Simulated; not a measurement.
# CaHfO3, r2SCAN: a self-consistent calculation at fixed positions

Program: an electronic-structure code (development build), plane waves with its own PAW datasets. The cell is a known structure type with other elements put in, at an estimated volume, with no exact symmetry. It was generated, and needn't be a real material.

## Input

Lengths are in Å, energies in eV and positions fractional. Keys for the starting density, mixing and convergence are left out.

```yaml
crystal:
  lattice:
    - [3.95226139, -0.05229535, -0.0785842]
    - [-0.05229535, 3.86345604, -0.13308695]
    - [-0.0785842, -0.13308695, 3.98445404]
  atoms:
    - { symbol: Ca, position: [0.006874, 0.999927, 1.4e-05] }
    - { symbol: Hf, position: [0.482621, 0.510658, 0.502225] }
    - { symbol: O, position: [0.50385, 0.491875, 0.021217] }
    - { symbol: O, position: [0.004295, 0.50584, 0.508169] }
    - { symbol: O, position: [0.505817, 0.993554, 0.50288] }
kpoints:
  mp_grid: { grid: [5, 5, 5], shift: [0.0, 0.0, 0.0] }
magnetization:
  spin_polarized: false
scf:
  occupations: { method: cold, width: 0.029 }
  lower_state_search: "off"
hamiltonian:
  pseudopotentials: { kind: paw }
  xc: r2scan
basis:
  ecutwfc: 500
```

## Result

- Free energy: -19269.1657 eV per cell, -3853.8331 eV per atom (its zero depends on the PAW datasets)
- Energy extrapolated to zero smearing: -19269.1657 eV per cell
- Valence electrons: 54
- k-points at the start of the run: 63
- Spin: not polarised

Electrons near each atom are the smooth valence density's integral over a sphere (radii in Å: Ca 1.40, Hf 1.40, O 0.95). The spheres may overlap, only waves up to 11 Å⁻¹ are summed, and the values aren't ionic charges.

| Atom | Electrons |
|---|---|
| Ca 1 | 8.32 |
| Hf 2 | 25.38 |
| O 3 | 5.87 |
| O 4 | 5.89 |
| O 5 | 5.93 |

Long-wave Fourier components of the smooth valence density, as the integral over the cell of the density times exp(-iG·r), in electrons:

| h k l | d, Å | Re | Im |
|---|---|---|---|
| 0 0 1 | 3.975 | -18.7 | -0.05 |
| 1 0 0 | 3.949 | -18.5 | -2.31 |
| 0 1 0 | 3.856 | -18.4 | 1.47 |
| 0 1 -1 | 2.868 | 17.9 | -1.92 |
| 1 0 -1 | 2.861 | 17.7 | 1.17 |
| 1 -1 0 | 2.799 | 17.2 | 2.66 |
| 1 0 1 | 2.746 | 17.3 | 2.13 |
| 1 1 0 | 2.720 | 17.1 | 0.85 |
| 0 1 1 | 2.677 | 16.9 | -1.43 |
| 1 1 -1 | 2.329 | 1.18 | -0.36 |
| 1 -1 1 | 2.311 | 1.25 | -3.77 |
| 1 -1 -1 | 2.267 | 1.31 | -2.62 |
| 1 1 1 | 2.169 | 0.82 | -1.36 |
| 0 0 2 | 1.988 | 24.8 | -1.60 |

This state isn't known to be the ground state.
